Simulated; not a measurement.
# TiO, PBE +U: a self-consistent calculation at fixed positions

Program: an electronic-structure code (development build), plane waves with its own PAW datasets. The cell is a known structure type with other elements put in, at an estimated volume. It was generated, and needn't be a real material.

## Input

Lengths are in Å, energies in eV and positions fractional. Keys for the starting density, mixing and convergence are left out.

```yaml
crystal:
  lattice:
    - [0.0, 2.25429865, 2.25429865]
    - [2.25429865, 0.0, 2.25429865]
    - [2.25429865, 2.25429865, 0.0]
  atoms:
    - { symbol: Ti, position: [0.0, 0.0, 0.0], spin: 2.0 }
    - { symbol: O, position: [0.5, 0.5, 0.5] }
kpoints:
  mp_grid: { grid: [7, 7, 7], shift: [0.0, 0.0, 0.0] }
magnetization:
  spin_polarized: true
scf:
  occupations: { method: fermi_dirac }
hamiltonian:
  pseudopotentials: { kind: paw }
  xc: pbe
  hubbard:
    projectors: all-electron-ortho-atomic
    sites: [{ species: Ti, l: d, u_eff: 6.91 }]
basis:
  ecutwfc: 420
```

## Result

- Free energy: -3065.6179 eV per cell, -1532.8090 eV per atom (its zero depends on the PAW datasets)
- Energy extrapolated to zero smearing: -3065.6179 eV per cell
- Valence electrons: 18
- k-points at the start of the run: 172 (the crystal's symmetry wasn't imposed)
- Spin: collinear
- Total spin moment of the cell: about 2.0 μB

Electrons near each atom are the smooth valence density's integral over a sphere (radii in Å: Ti 1.40, O 0.95). The spheres may overlap, only waves up to 11 Å⁻¹ are summed, and the values aren't ionic charges. The spin moments are the program's own, from other spheres that don't overlap.

| Atom | Electrons | Spin moment, μB |
|---|---|---|
| Ti 1 | 10.94 | 1.46 |
| O 2 | 5.77 | 0.03 |

Eigenvalues of the Hubbard occupation matrices (spin up; spin down):

- Ti 1 3d: 0.05 0.11 0.11 0.99 0.99; 0.03 0.03 0.04 0.10 0.10

Long-wave Fourier components of the smooth valence density, as its integral over the cell times exp(-iG·r), in electrons:

| h k l | d, Å | Re | Im |
|---|---|---|---|
| 0 1 0 | 2.603 | 2.52 | 0.00 |
| 1 0 0 | 2.603 | 2.44 | 0.00 |
| 1 1 1 | 2.603 | 2.44 | 0.00 |
| 0 0 1 | 2.603 | 2.44 | 0.00 |
| 0 1 1 | 2.254 | 9.25 | 0.00 |
| 1 0 1 | 2.254 | 9.25 | 0.00 |
| 1 1 0 | 2.254 | 9.25 | 0.00 |
| 1 -1 0 | 1.594 | 5.63 | 0.00 |
| 0 1 -1 | 1.594 | 5.63 | 0.00 |
| 1 0 -1 | 1.594 | 5.38 | 0.00 |
| 1 2 1 | 1.594 | 5.63 | 0.00 |
| 2 1 1 | 1.594 | 5.38 | 0.00 |
| 1 1 2 | 1.594 | 5.38 | 0.00 |
| 0 2 1 | 1.359 | 1.03 | 0.00 |

This state isn't known to be the ground state.
